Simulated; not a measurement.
# I2NaZr, a composed functional: a self-consistent calculation at fixed positions

Program: an electronic-structure code (development build), plane waves with its own PAW datasets. The cell is a known structure type with other elements put in, at an estimated volume. It was generated, and needn't be a real material.

## Input

Lengths are in Å, energies in eV and positions fractional. Keys for the starting density, mixing and convergence are left out.

```yaml
crystal:
  lattice:
    - [2.049802, 3.550355, 0.0]
    - [-2.049802, 3.550355, 0.0]
    - [0.0, -2.366903, 6.730692]
  atoms:
    - { symbol: I, position: [0.25, 0.25, 0.75] }
    - { symbol: I, position: [0.75, 0.75, 0.25] }
    - { symbol: Na, position: [0.5, 0.5, 0.5] }
    - { symbol: Zr, position: [0.0, 0.0, 0.0] }
kpoints:
  mp_grid: { grid: [5, 5, 3], shift: [0.5, 0.5, 0.0] }
magnetization:
  spin_polarized: false
scf:
  occupations: { method: fermi_dirac, width: 0.0697 }
  lower_state_search: "off"
hamiltonian:
  pseudopotentials: { kind: paw }
  xc: { exchange: { rpw86: 0.55, slater: 0.45 }, correlation: pbe }
basis:
  ecutwfc: 420
```

## Result

- Free energy: -20503.8593 eV per cell, -5125.9648 eV per atom (its zero depends on the PAW datasets)
- Energy extrapolated to zero smearing: -20503.8406 eV per cell
- Valence electrons: 55
- k-points at the start of the run: 24
- Spin: not polarised

Electrons near each atom are the smooth valence density's integral over a sphere (radii in Å: I 1.40, Na 1.40, Zr 1.40). The spheres may overlap, only waves up to 11 Å⁻¹ are summed, and the values aren't ionic charges.

| Atom | Electrons |
|---|---|
| I 1 | 15.26 |
| I 2 | 15.26 |
| Na 3 | 8.47 |
| Zr 4 | 10.18 |

Long-wave Fourier components of the smooth valence density, as its integral over the cell times exp(-iG·r), in electrons:

| h k l | d, Å | Re | Im |
|---|---|---|---|
| 0 0 1 | 6.731 | 1.98 | 0.00 |
| 0 0 2 | 3.365 | -8.51 | 0.00 |
| 0 1 -1 | 3.349 | -8.43 | 0.00 |
| 1 0 -1 | 3.349 | -8.43 | 0.00 |
| 1 1 0 | 3.349 | -8.43 | 0.00 |
| 0 1 1 | 2.904 | 31.8 | 0.00 |
| 1 0 1 | 2.904 | 31.8 | 0.00 |
| 1 1 -2 | 2.904 | 31.7 | 0.00 |
| 0 1 -2 | 2.666 | -1.14 | 0.00 |
| 1 1 1 | 2.666 | -1.13 | 0.00 |
| 1 0 -2 | 2.666 | -1.14 | 0.00 |
| 0 0 3 | 2.244 | -1.86 | 0.00 |
| 0 1 2 | 2.239 | -1.94 | 0.00 |
| 1 0 2 | 2.239 | -1.94 | 0.00 |

This state isn't known to be the ground state.
